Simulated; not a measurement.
# S8Zn2In4, a composed functional: a self-consistent calculation at fixed positions

Program: an electronic-structure code (development build), plane waves with its own PAW datasets. The cell is a known structure type with other elements put in, at an estimated volume, with no exact symmetry. It was generated, and needn't be a real material.

## Input

Lengths are in Å, energies in eV and positions fractional. Keys for the starting density, mixing and convergence are left out.

```yaml
crystal:
  lattice:
    - [-0.0932914, 5.27818884, 5.19518469]
    - [5.19854652, -0.03882789, 5.14072117]
    - [5.26484837, 5.29002717, -0.10512874]
  atoms:
    - { symbol: S, position: [0.393635, 0.36283, 0.391753] }
    - { symbol: S, position: [0.413767, 0.855447, 0.873315] }
    - { symbol: S, position: [0.38048, 0.397824, 0.833394] }
    - { symbol: S, position: [0.870551, 0.389716, 0.851347] }
    - { symbol: S, position: [0.834843, 0.394975, 0.381406] }
    - { symbol: S, position: [0.858118, 0.875971, 0.864591] }
    - { symbol: S, position: [0.346889, 0.826254, 0.415162] }
    - { symbol: S, position: [0.872013, 0.85476, 0.419302] }
    - { symbol: Zn, position: [0.497321, 0.520992, 0.449402] }
    - { symbol: Zn, position: [0.762366, 0.72457, 0.745684] }
    - { symbol: In, position: [0.11771, 0.135846, 0.106266] }
    - { symbol: In, position: [0.643283, 0.118851, 0.083375] }
    - { symbol: In, position: [0.062492, 0.141198, 0.651732] }
    - { symbol: In, position: [0.151595, 0.576676, 0.133962] }
kpoints:
  mp_grid: { grid: [3, 3, 3], shift: [0.0, 0.0, 0.0] }
magnetization:
  spin_polarized: false
scf:
  occupations: { method: fermi_dirac }
  lower_state_search: "off"
hamiltonian:
  pseudopotentials: { kind: paw }
  xc:
    exchange: { pbe: { weight: 1.0, kappa: 1.066, mu: 0.1309 } }
    correlation: pbe
basis:
  ecutwfc: 420
```

## Result

- Free energy: -35734.5509 eV per cell, -2552.4679 eV per atom (its zero depends on the PAW datasets)
- Energy extrapolated to zero smearing: -35734.5122 eV per cell
- Valence electrons: 124
- k-points at the start of the run: 14
- Spin: not polarised

Electrons near each atom are the smooth valence density's integral over a sphere (radii in Å: S 1.32, Zn 1.40, In 1.40). The spheres may overlap, only waves up to 11 Å⁻¹ are summed, and the values aren't ionic charges.

| Atom | Electrons |
|---|---|
| S 1 | 5.53 |
| S 2 | 5.31 |
| S 3 | 5.28 |
| S 4 | 5.61 |
| S 5 | 5.42 |
| S 6 | 5.44 |
| S 7 | 5.54 |
| S 8 | 5.42 |
| Zn 9 | 12.70 |
| Zn 10 | 12.40 |
| In 11 | 11.27 |
| In 12 | 11.33 |
| In 13 | 11.43 |
| In 14 | 11.28 |

Long-wave Fourier components of the smooth valence density, as its integral over the cell times exp(-iG·r), in electrons:

| h k l | d, Å | Re | Im |
|---|---|---|---|
| 0 0 1 | 6.153 | 4.60 | -0.14 |
| 1 0 0 | 6.134 | 5.69 | 0.66 |
| 0 1 0 | 6.049 | -2.77 | -4.24 |
| 1 1 1 | 5.990 | 0.81 | 1.63 |
| 1 0 1 | 5.303 | -5.53 | 4.11 |
| 0 1 1 | 5.277 | 4.20 | -0.26 |
| 1 1 0 | 5.218 | 3.84 | -1.23 |
| 1 0 -1 | 3.768 | 20.1 | -5.85 |
| 1 -1 0 | 3.751 | 18.3 | 9.55 |
| 0 1 -1 | 3.738 | 18.7 | -10.8 |
| 1 1 2 | 3.731 | 17.0 | 9.35 |
| 2 1 1 | 3.702 | 17.3 | 5.65 |
| 1 2 1 | 3.655 | 18.8 | -0.64 |
| 1 -1 -1 | 3.209 | -19.4 | -13.3 |

This state isn't known to be the ground state.
